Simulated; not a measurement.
# DyO6ReBa2, a composed functional: a self-consistent calculation at fixed positions

Program: an electronic-structure code (development build), plane waves with its own PAW datasets. The cell matches entry 1534224 of the Crystallography Open Database, at 1.018 times its volume per atom.

## Input

Lengths are in Å, energies in eV and positions fractional. Keys for the starting density, mixing and convergence are left out.

```yaml
crystal:
  lattice:
    - [0.0, 4.221216, 4.221216]
    - [4.221216, 0.0, 4.221216]
    - [4.221216, 4.221216, 0.0]
  atoms:
    - { symbol: Dy, position: [0.5, 0.5, 0.5] }
    - { symbol: O, position: [0.75, 0.25, 0.25] }
    - { symbol: O, position: [0.25, 0.75, 0.25] }
    - { symbol: O, position: [0.25, 0.75, 0.75] }
    - { symbol: O, position: [0.75, 0.25, 0.75] }
    - { symbol: O, position: [0.25, 0.25, 0.75] }
    - { symbol: O, position: [0.75, 0.75, 0.25] }
    - { symbol: Re, position: [0.0, 0.0, 0.0] }
    - { symbol: Ba, position: [0.25, 0.25, 0.25] }
    - { symbol: Ba, position: [0.75, 0.75, 0.75] }
kpoints:
  mp_grid: { grid: [4, 4, 4], shift: [0.0, 0.0, 0.0] }
magnetization:
  spin_polarized: false
scf:
  occupations: { method: fermi_dirac }
  lower_state_search: "off"
hamiltonian:
  pseudopotentials: { kind: paw }
  xc: { exchange: slater, correlation: vwn5 }
basis:
  ecutwfc: 420
```

## Result

- Free energy: -35899.1587 eV per cell, -3589.9159 eV per atom (its zero depends on the PAW datasets)
- Energy extrapolated to zero smearing: -35898.8061 eV per cell
- Valence electrons: 91
- k-points at the start of the run: 8
- Spin: not polarised

Electrons near each atom are the smooth valence density's integral over a sphere (radii in Å: Dy 1.40, O 0.95, Re 1.40, Ba 1.40). The spheres may overlap, only waves up to 11 Å⁻¹ are summed, and the values aren't ionic charges.

| Atom | Electrons |
|---|---|
| Dy 1 | 18.60 |
| O 2 | 5.62 |
| O 3 | 5.62 |
| O 4 | 5.62 |
| O 5 | 5.62 |
| O 6 | 5.62 |
| O 7 | 5.62 |
| Re 8 | 13.57 |
| Ba 9 | 7.35 |
| Ba 10 | 7.35 |

Long-wave Fourier components of the smooth valence density, as its integral over the cell times exp(-iG·r), in electrons:

| h k l | d, Å | Re | Im |
|---|---|---|---|
| 0 0 1 | 4.874 | -4.85 | 0.00 |
| 0 1 0 | 4.874 | -4.85 | 0.00 |
| 1 0 0 | 4.874 | -4.85 | 0.00 |
| 1 1 1 | 4.874 | -4.85 | 0.00 |
| 0 1 1 | 4.221 | 25.4 | 0.00 |
| 1 0 1 | 4.221 | 25.4 | 0.00 |
| 1 1 0 | 4.221 | 25.4 | 0.00 |
| 0 1 -1 | 2.985 | 18.4 | 0.00 |
| 1 0 -1 | 2.985 | 18.4 | 0.00 |
| 1 1 2 | 2.985 | 18.4 | 0.00 |
| 1 2 1 | 2.985 | 18.4 | 0.00 |
| 1 -1 0 | 2.985 | 18.4 | 0.00 |
| 2 1 1 | 2.985 | 18.4 | 0.00 |
| 0 1 2 | 2.546 | -4.44 | 0.00 |

This state isn't known to be the ground state.
